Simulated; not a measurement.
# I2Yb2Bi4O8, r2SCAN: a self-consistent calculation at fixed positions

Program: an electronic-structure code (development build), plane waves with its own PAW datasets. The cell is a slab in vacuum. It was generated, and needn't be a real material.

## Input

Lengths are in Å, energies in eV and positions fractional. Keys for the starting density, mixing and convergence are left out.

```yaml
crystal:
  lattice:
    - [3.875179, 0.0, 0.0]
    - [-0.004054, -3.907287, 0.0]
    - [0.0, 0.0, 29.668733]
  atoms:
    - { symbol: I, position: [0.060866, 0.074821, 0.233434] }
    - { symbol: I, position: [0.971133, 0.04032, 0.550858] }
    - { symbol: Yb, position: [0.959811, 0.010715, 0.068062] }
    - { symbol: Yb, position: [0.002784, 0.997479, 0.392708] }
    - { symbol: Bi, position: [0.461036, 0.542495, 0.304829] }
    - { symbol: Bi, position: [0.433744, 0.5236, 0.631831] }
    - { symbol: Bi, position: [0.459297, 0.498007, 0.154586] }
    - { symbol: Bi, position: [0.456046, 0.506021, 0.476541] }
    - { symbol: O, position: [0.019911, 0.503835, 0.015459] }
    - { symbol: O, position: [0.930885, 0.532516, 0.341411] }
    - { symbol: O, position: [0.480954, 0.987962, 0.007833] }
    - { symbol: O, position: [0.460956, 0.977039, 0.352817] }
    - { symbol: O, position: [0.954257, 0.527713, 0.097561] }
    - { symbol: O, position: [0.897163, 0.526762, 0.439392] }
    - { symbol: O, position: [0.455423, 0.041853, 0.106901] }
    - { symbol: O, position: [0.50231, 0.998503, 0.445898] }
kpoints:
  mp_grid: { grid: [5, 5, 1], shift: [0.0, 0.5, 0.0] }
magnetization:
  spin_polarized: false
scf:
  occupations: { method: cold, width: 0.215 }
  lower_state_search: standard
hamiltonian:
  pseudopotentials: { kind: paw }
  xc: r2scan
basis:
  ecutwfc: 500
```

## Result

- Free energy: -96856.1969 eV per cell, -6053.5123 eV per atom (its zero depends on the PAW datasets)
- Energy extrapolated to zero smearing: -96856.2605 eV per cell
- Valence electrons: 190
- k-points at the start of the run: 13
- Spin: not polarised

Electrons near each atom are the smooth valence density's integral over a sphere (radii in Å: I 1.40, Yb 1.40, Bi 1.40, O 0.95). The spheres may overlap, only waves up to 11 Å⁻¹ are summed, and the values aren't ionic charges.

| Atom | Electrons |
|---|---|
| I 1 | 15.16 |
| I 2 | 15.09 |
| Yb 3 | 22.11 |
| Yb 4 | 22.01 |
| Bi 5 | 12.72 |
| Bi 6 | 12.54 |
| Bi 7 | 12.53 |
| Bi 8 | 12.89 |
| O 9 | 5.23 |
| O 10 | 5.70 |
| O 11 | 5.19 |
| O 12 | 5.70 |
| O 13 | 5.65 |
| O 14 | 5.74 |
| O 15 | 5.65 |
| O 16 | 5.73 |

Long-wave Fourier components of the smooth valence density, as its integral over the cell times exp(-iG·r), in electrons:

| h k l | d, Å | Re | Im |
|---|---|---|---|
| 0 0 1 | 29.669 | -29.1 | -75.8 |
| 0 0 2 | 14.834 | 34.0 | -16.6 |
| 0 0 3 | 9.890 | 12.4 | -34.3 |
| 0 0 4 | 7.417 | -19.7 | -20.7 |
| 0 0 5 | 5.934 | 4.97 | -18.7 |
| 0 0 6 | 4.945 | -15.0 | -6.74 |
| 0 0 7 | 4.238 | -12.7 | 4.24 |
| 0 1 0 | 3.907 | 21.4 | -2.56 |
| 1 0 0 | 3.875 | 21.4 | -6.61 |
| 0 1 1 | 3.874 | 3.22 | -17.7 |
| 0 1 -1 | 3.874 | 7.25 | 11.7 |
| 1 0 1 | 3.842 | 3.04 | -12.7 |
| 1 0 -1 | 3.842 | 9.75 | 16.9 |
| 0 1 2 | 3.778 | 10.4 | 6.13 |

This state isn't known to be the ground state.
